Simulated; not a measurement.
# Sc5Pd4Si5, PBE: a self-consistent calculation at fixed positions

Program: an electronic-structure code (development build), plane waves with its own PAW datasets. The cell is a crystal's, with a point defect. It was generated, and needn't be a real material.

## Input

Lengths are in Å, energies in eV and positions fractional. Keys for the starting density, mixing and convergence are left out.

```yaml
crystal:
  lattice:
    - [-1.620986, 4.927385, 6.677037]
    - [3.835693, 0.163408, 0.061953]
    - [2.009702, 4.713023, -6.405464]
  atoms:
    - { symbol: Sc, position: [0.012881, 0.006728, 0.999831] }
    - { symbol: Sc, position: [0.250229, 0.262244, 0.727364] }
    - { symbol: Sc, position: [0.729737, 0.670967, 0.293966] }
    - { symbol: Sc, position: [0.643145, 0.452572, 0.677307] }
    - { symbol: Sc, position: [0.312731, 0.479195, 0.327288] }
    - { symbol: Pd, position: [0.460872, 0.171481, 0.082317] }
    - { symbol: Pd, position: [0.919069, 0.185777, 0.566424] }
    - { symbol: Pd, position: [0.559919, 0.925881, 0.86468] }
    - { symbol: Pd, position: [0.071588, 0.804814, 0.38094] }
    - { symbol: Si, position: [0.740639, 0.431418, 0.994868] }
    - { symbol: Si, position: [0.978748, 0.390376, 0.242654] }
    - { symbol: Si, position: [0.295604, 0.690058, 0.993302] }
    - { symbol: Si, position: [0.027092, 0.654181, 0.757731] }
    - { symbol: Si, position: [0.558847, 0.119233, 0.395095] }
kpoints:
  mp_grid: { grid: [3, 5, 3], shift: [0.5, 0.5, 0.5] }
magnetization:
  spin_polarized: false
scf:
  occupations: { method: fermi_dirac }
  lower_state_search: "off"
hamiltonian:
  pseudopotentials: { kind: paw }
  xc: pbe
basis:
  ecutwfc: 420
```

## Result

- Free energy: -41757.5268 eV per cell, -2982.6805 eV per atom (its zero depends on the PAW datasets)
- Energy extrapolated to zero smearing: -41757.4018 eV per cell
- Valence electrons: 147
- k-points at the start of the run: 23
- Spin: not polarised

Electrons near each atom are the smooth valence density's integral over a sphere (radii in Å: Sc 1.40, Pd 1.40, Si 1.40). The spheres may overlap, only waves up to 11 Å⁻¹ are summed, and the values aren't ionic charges.

| Atom | Electrons |
|---|---|
| Sc 1 | 9.60 |
| Sc 2 | 9.66 |
| Sc 3 | 9.70 |
| Sc 4 | 9.78 |
| Sc 5 | 9.68 |
| Pd 6 | 17.68 |
| Pd 7 | 17.47 |
| Pd 8 | 17.55 |
| Pd 9 | 17.69 |
| Si 10 | 3.67 |
| Si 11 | 4.18 |
| Si 12 | 3.79 |
| Si 13 | 3.63 |
| Si 14 | 3.59 |

Long-wave Fourier components of the smooth valence density, as its integral over the cell times exp(-iG·r), in electrons:

| h k l | d, Å | Re | Im |
|---|---|---|---|
| 1 0 0 | 7.962 | -1.12 | 1.92 |
| 0 0 1 | 7.555 | -0.87 | -1.68 |
| 1 0 -1 | 6.562 | -23.0 | 3.43 |
| 1 0 1 | 4.802 | -38.2 | -9.80 |
| 2 0 -1 | 4.066 | 5.46 | -1.77 |
| 2 0 0 | 3.981 | 25.2 | -8.00 |
| 1 0 -2 | 3.901 | 5.10 | 1.43 |
| 0 0 2 | 3.778 | 0.65 | 9.54 |
| 0 1 0 | 3.700 | 13.7 | -9.80 |
| 0 1 1 | 3.657 | 31.2 | 5.44 |
| 1 -1 -1 | 3.644 | 12.2 | -3.01 |
| 1 -1 0 | 3.458 | 6.56 | -7.09 |
| 2 0 -2 | 3.281 | 3.27 | 13.7 |
| 1 1 0 | 3.262 | -0.31 | 7.99 |

This state isn't known to be the ground state.
